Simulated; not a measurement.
# In10Ti4, PBE: a self-consistent calculation at fixed positions

Program: an electronic-structure code (development build), plane waves with its own PAW datasets. The cell is strained, with displaced atoms. It was generated, and needn't be a real material.

## Input

Lengths are in Å, energies in eV and positions fractional. Keys for the starting density, mixing and convergence are left out.

```yaml
crystal:
  lattice:
    - [9.817438, -0.012994, -0.035183]
    - [-0.012994, 9.813606, -0.013848]
    - [-0.010543, -0.00415, 3.007056]
  atoms:
    - { symbol: In, position: [0.002421, 0.499341, 0.011618] }
    - { symbol: In, position: [0.498509, 0.990981, 0.96856] }
    - { symbol: Ti, position: [0.179531, 0.673793, 0.508332] }
    - { symbol: Ti, position: [0.317479, 0.183028, 0.525624] }
    - { symbol: Ti, position: [0.825488, 0.320757, 0.508834] }
    - { symbol: Ti, position: [0.68445, 0.820835, 0.485095] }
    - { symbol: In, position: [0.058394, 0.207332, 0.982212] }
    - { symbol: In, position: [0.792975, 0.0676, 0.993705] }
    - { symbol: In, position: [0.936735, 0.792196, 0.005116] }
    - { symbol: In, position: [0.200003, 0.935848, 0.000247] }
    - { symbol: In, position: [0.563417, 0.304001, 0.997704] }
    - { symbol: In, position: [0.298714, 0.44309, 0.028225] }
    - { symbol: In, position: [0.441749, 0.699271, 0.968541] }
    - { symbol: In, position: [0.704111, 0.563914, 0.014329] }
kpoints:
  mp_grid: { grid: [2, 2, 6], shift: [0.5, 0.5, 0.5] }
magnetization:
  spin_polarized: false
scf:
  occupations: { method: fermi_dirac }
  lower_state_search: "off"
hamiltonian:
  pseudopotentials: { kind: paw }
  xc: pbe
basis:
  ecutwfc: 420
```

## Result

- Free energy: -65978.6987 eV per cell, -4712.7642 eV per atom (its zero depends on the PAW datasets)
- Energy extrapolated to zero smearing: -65978.5589 eV per cell
- Valence electrons: 178
- k-points at the start of the run: 12
- Spin: not polarised

Electrons near each atom are the smooth valence density's integral over a sphere (radii in Å: In 1.40, Ti 1.40). The spheres may overlap, only waves up to 11 Å⁻¹ are summed, and the values aren't ionic charges.

| Atom | Electrons |
|---|---|
| In 1 | 11.70 |
| In 2 | 11.64 |
| Ti 3 | 10.85 |
| Ti 4 | 10.78 |
| Ti 5 | 10.86 |
| Ti 6 | 10.85 |
| In 7 | 11.62 |
| In 8 | 11.60 |
| In 9 | 11.60 |
| In 10 | 11.58 |
| In 11 | 11.58 |
| In 12 | 11.63 |
| In 13 | 11.61 |
| In 14 | 11.62 |

Long-wave Fourier components of the smooth valence density, as its integral over the cell times exp(-iG·r), in electrons:

| h k l | d, Å | Re | Im |
|---|---|---|---|
| 1 0 0 | 9.817 | 0.72 | 0.53 |
| 0 1 0 | 9.814 | -2.39 | 0.70 |
| 1 -1 0 | 6.950 | -6.06 | 1.87 |
| 1 1 0 | 6.931 | -6.10 | -0.43 |
| 2 0 0 | 4.909 | -8.80 | -0.08 |
| 0 2 0 | 4.907 | -8.98 | 0.48 |
| 2 -1 0 | 4.395 | -9.08 | -0.34 |
| 1 -2 0 | 4.394 | 6.01 | -0.42 |
| 2 1 0 | 4.385 | 7.23 | -0.13 |
| 1 2 0 | 4.384 | -9.29 | -2.55 |
| 2 -2 0 | 3.475 | -10.5 | -3.34 |
| 2 2 0 | 3.466 | -9.64 | 0.87 |
| 3 0 0 | 3.272 | -0.32 | -0.67 |
| 0 3 0 | 3.271 | 0.53 | 2.44 |

This state isn't known to be the ground state.
